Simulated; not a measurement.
# Cr3AlB4, r2SCAN: a self-consistent calculation at fixed positions

Program: an electronic-structure code (development build), plane waves with its own PAW datasets. The cell is strained, with displaced atoms. It was generated, and needn't be a real material.

## Input

Lengths are in Å, energies in eV and positions fractional. Keys for the starting density, mixing and convergence are left out.

```yaml
crystal:
  lattice:
    - [2.952292, -0.023513, -0.039841]
    - [-0.063202, 7.959279, 0.065675]
    - [-0.039574, 0.024269, 3.112857]
  atoms:
    - { symbol: Cr, position: [0.02361, 0.288239, 0.059742] }
    - { symbol: Cr, position: [0.972461, 0.691921, 0.92821] }
    - { symbol: Al, position: [0.488163, 0.473617, 0.519189] }
    - { symbol: B, position: [0.440385, 0.230823, 0.481856] }
    - { symbol: B, position: [0.49638, 0.794951, 0.543239] }
    - { symbol: B, position: [0.054887, 0.121799, 0.516588] }
    - { symbol: B, position: [0.912519, 0.884346, 0.554033] }
    - { symbol: Cr, position: [0.447115, 0.990507, 0.946232] }
kpoints:
  mp_grid: { grid: [6, 3, 6], shift: [0.0, 0.0, 0.0] }
magnetization:
  spin_polarized: false
scf:
  occupations: { method: fermi_dirac }
  lower_state_search: "off"
hamiltonian:
  pseudopotentials: { kind: paw }
  xc: r2scan
basis:
  ecutwfc: 500
```

## Result

- Free energy: -11312.6031 eV per cell, -1414.0754 eV per atom (its zero depends on the PAW datasets)
- Energy extrapolated to zero smearing: -11312.5420 eV per cell
- Valence electrons: 57
- k-points at the start of the run: 56
- Spin: not polarised

Electrons near each atom are the smooth valence density's integral over a sphere (radii in Å: Cr 1.40, Al 1.40, B 1.15). The spheres may overlap, only waves up to 11 Å⁻¹ are summed, and the values aren't ionic charges.

| Atom | Electrons |
|---|---|
| Cr 1 | 14.44 |
| Cr 2 | 14.00 |
| Al 3 | 2.66 |
| B 4 | 3.89 |
| B 5 | 3.73 |
| B 6 | 3.77 |
| B 7 | 3.86 |
| Cr 8 | 14.16 |

Long-wave Fourier components of the smooth valence density, as the integral over the cell of the density times exp(-iG·r), in electrons:

| h k l | d, Å | Re | Im |
|---|---|---|---|
| 0 1 0 | 7.958 | 7.91 | -0.26 |
| 0 2 0 | 3.979 | -9.24 | 0.04 |
| 0 0 1 | 3.112 | 20.3 | 4.95 |
| 1 0 0 | 2.951 | 8.91 | -3.22 |
| 0 1 1 | 2.914 | -6.48 | 3.16 |
| 0 1 -1 | 2.883 | 9.75 | -2.79 |
| 1 -1 0 | 2.781 | -8.22 | -2.01 |
| 1 1 0 | 2.753 | -15.9 | -3.93 |
| 0 3 0 | 2.653 | 18.7 | 4.37 |
| 0 2 1 | 2.470 | 0.06 | 1.94 |
| 0 2 -1 | 2.433 | -5.86 | -3.37 |
| 1 -2 0 | 2.388 | -19.2 | 0.83 |
| 1 2 0 | 2.353 | -17.3 | -4.94 |
| 1 0 -1 | 2.170 | 6.98 | -0.26 |

This state isn't known to be the ground state. Spin polarisation was switched off, and a magnetic state may lie much lower.
